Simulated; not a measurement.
# Cs2Y2Cd2Se6, BLYP: a self-consistent calculation at fixed positions

Program: an electronic-structure code (development build), plane waves with its own PAW datasets. The cell is a known structure type with other elements put in, at an estimated volume, with no exact symmetry. It was generated, and needn't be a real material.

## Input

Lengths are in Å, energies in eV and positions fractional. Keys for the starting density, mixing and convergence are left out.

```yaml
crystal:
  lattice:
    - [4.1311432, -0.02689259, 0.01385947]
    - [2.11575511, -7.81999575, 0.00810829]
    - [-0.03617792, 0.00164866, -10.82510179]
  atoms:
    - { symbol: Cs, position: [0.769598, 0.525683, 0.767606] }
    - { symbol: Cs, position: [0.241, 0.47792, 0.258763] }
    - { symbol: "Y", position: [0.967342, 0.982232, 0.99529] }
    - { symbol: "Y", position: [0.015915, 0.989718, 0.473718] }
    - { symbol: Cd, position: [0.524673, 0.088983, 0.769451] }
    - { symbol: Cd, position: [0.53832, 0.882083, 0.241789] }
    - { symbol: Se, position: [0.422579, 0.236831, 0.952243] }
    - { symbol: Se, position: [0.562717, 0.765529, 0.454533] }
    - { symbol: Se, position: [0.657595, 0.727554, 0.059963] }
    - { symbol: Se, position: [0.355458, 0.238232, 0.552662] }
    - { symbol: Se, position: [0.027338, 0.860771, 0.752896] }
    - { symbol: Se, position: [0.954639, 0.118496, 0.23643] }
kpoints:
  mp_grid: { grid: [5, 3, 2], shift: [0.0, 0.0, 0.0] }
magnetization:
  spin_polarized: false
scf:
  occupations: { method: fermi_dirac, width: 0.1437 }
  lower_state_search: "off"
hamiltonian:
  pseudopotentials: { kind: paw }
  xc: blyp
basis:
  ecutwfc: 420
```

## Result

- Free energy: -68536.1554 eV per cell, -5711.3463 eV per atom (its zero depends on the PAW datasets)
- Energy extrapolated to zero smearing: -68536.1551 eV per cell
- Valence electrons: 176
- k-points at the start of the run: 16
- Spin: not polarised

Electrons near each atom are the smooth valence density's integral over a sphere (radii in Å: Cs 1.40, Y 1.40, Cd 1.40, Se 1.40). The spheres may overlap, only waves up to 11 Å⁻¹ are summed, and the values aren't ionic charges.

| Atom | Electrons |
|---|---|
| Cs 1 | 6.72 |
| Cs 2 | 6.70 |
| Y 3 | 8.91 |
| Y 4 | 8.94 |
| Cd 5 | 19.09 |
| Cd 6 | 19.05 |
| Se 7 | 15.29 |
| Se 8 | 15.26 |
| Se 9 | 15.26 |
| Se 10 | 15.08 |
| Se 11 | 15.23 |
| Se 12 | 15.18 |

Long-wave Fourier components of the smooth valence density, as its integral over the cell times exp(-iG·r), in electrons:

| h k l | d, Å | Re | Im |
|---|---|---|---|
| 0 0 1 | 10.825 | 5.17 | -1.87 |
| 0 1 0 | 7.806 | 56.2 | 5.69 |
| 0 1 -1 | 6.332 | -16.8 | -1.60 |
| 0 1 1 | 6.331 | 17.2 | -0.67 |
| 0 0 2 | 5.412 | -13.0 | 2.99 |
| 0 1 -2 | 4.448 | -19.9 | -7.39 |
| 0 1 2 | 4.447 | -15.6 | 0.48 |
| 1 1 0 | 4.006 | -26.5 | 5.52 |
| 1 0 0 | 3.981 | -29.5 | 7.79 |
| 0 2 0 | 3.903 | -20.8 | -1.51 |
| 1 1 -1 | 3.765 | 33.0 | 9.74 |
| 1 1 1 | 3.749 | -34.9 | 7.31 |
| 1 0 -1 | 3.744 | -8.14 | 12.6 |
| 1 0 1 | 3.728 | 8.36 | 11.9 |

This state isn't known to be the ground state.
